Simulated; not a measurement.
# AgErAl4Nd4, PBE: a self-consistent calculation at fixed positions

Program: an electronic-structure code (development build), plane waves with its own PAW datasets. The cell is a stack of two films. It was generated, and needn't be a real material.

## Input

Lengths are in Å, energies in eV and positions fractional. Keys for the starting density, mixing and convergence are left out.

```yaml
crystal:
  lattice:
    - [3.686285, -0.002364, 0.001917]
    - [-0.002364, 3.684315, 0.009087]
    - [0.010377, 0.04918, 19.970342]
  atoms:
    - { symbol: Ag, position: [0.836398, 0.095127, 0.04723] }
    - { symbol: Er, position: [0.402327, 0.650582, 0.124497] }
    - { symbol: Al, position: [0.046682, 0.792327, 0.231293] }
    - { symbol: Al, position: [0.143962, 0.905731, 0.442255] }
    - { symbol: Al, position: [0.104495, 0.787762, 0.633893] }
    - { symbol: Al, position: [0.14769, 0.81448, 0.812309] }
    - { symbol: Nd, position: [0.60911, 0.341582, 0.330567] }
    - { symbol: Nd, position: [0.582355, 0.383711, 0.528432] }
    - { symbol: Nd, position: [0.59359, 0.349097, 0.74684] }
    - { symbol: Nd, position: [0.535016, 0.297505, 0.918049] }
kpoints:
  mp_grid: { grid: [5, 5, 1], shift: [0.5, 0.5, 0.5] }
magnetization:
  spin_polarized: false
scf:
  occupations: { method: fermi_dirac, width: 0.0384 }
  lower_state_search: "off"
hamiltonian:
  pseudopotentials: { kind: paw }
  xc: pbe
basis:
  ecutwfc: 420
```

## Result

- Free energy: -51143.0637 eV per cell, -5114.3064 eV per atom (its zero depends on the PAW datasets)
- Energy extrapolated to zero smearing: -51142.7250 eV per cell
- Valence electrons: 109
- k-points at the start of the run: 13
- Spin: not polarised

Electrons near each atom are the smooth valence density's integral over a sphere (radii in Å: Ag 1.40, Er 1.40, Al 1.40, Nd 1.40). The spheres may overlap, only waves up to 11 Å⁻¹ are summed, and the values aren't ionic charges.

| Atom | Electrons |
|---|---|
| Ag 1 | 18.11 |
| Er 2 | 20.09 |
| Al 3 | 2.00 |
| Al 4 | 1.94 |
| Al 5 | 1.80 |
| Al 6 | 2.16 |
| Nd 7 | 11.51 |
| Nd 8 | 11.56 |
| Nd 9 | 11.66 |
| Nd 10 | 11.53 |

Long-wave Fourier components of the smooth valence density, as its integral over the cell times exp(-iG·r), in electrons:

| h k l | d, Å | Re | Im |
|---|---|---|---|
| 0 0 1 | 19.970 | 21.7 | -8.97 |
| 0 0 2 | 9.985 | 11.5 | -13.8 |
| 0 0 3 | 6.657 | -2.49 | -20.6 |
| 0 0 4 | 4.992 | -3.54 | -20.3 |
| 0 0 5 | 3.994 | -26.9 | 20.6 |
| 1 0 0 | 3.686 | -31.1 | 15.8 |
| 0 1 0 | 3.684 | -13.6 | -17.9 |
| 0 1 1 | 3.626 | 21.8 | 3.09 |
| 1 0 1 | 3.626 | -3.77 | 1.66 |
| 1 0 -1 | 3.624 | 4.05 | 0.15 |
| 0 1 -1 | 3.620 | -2.02 | 2.91 |
| 0 1 2 | 3.462 | 28.1 | -6.40 |
| 1 0 2 | 3.459 | -1.63 | 7.56 |
| 1 0 -2 | 3.457 | 10.6 | 7.76 |

This state isn't known to be the ground state.
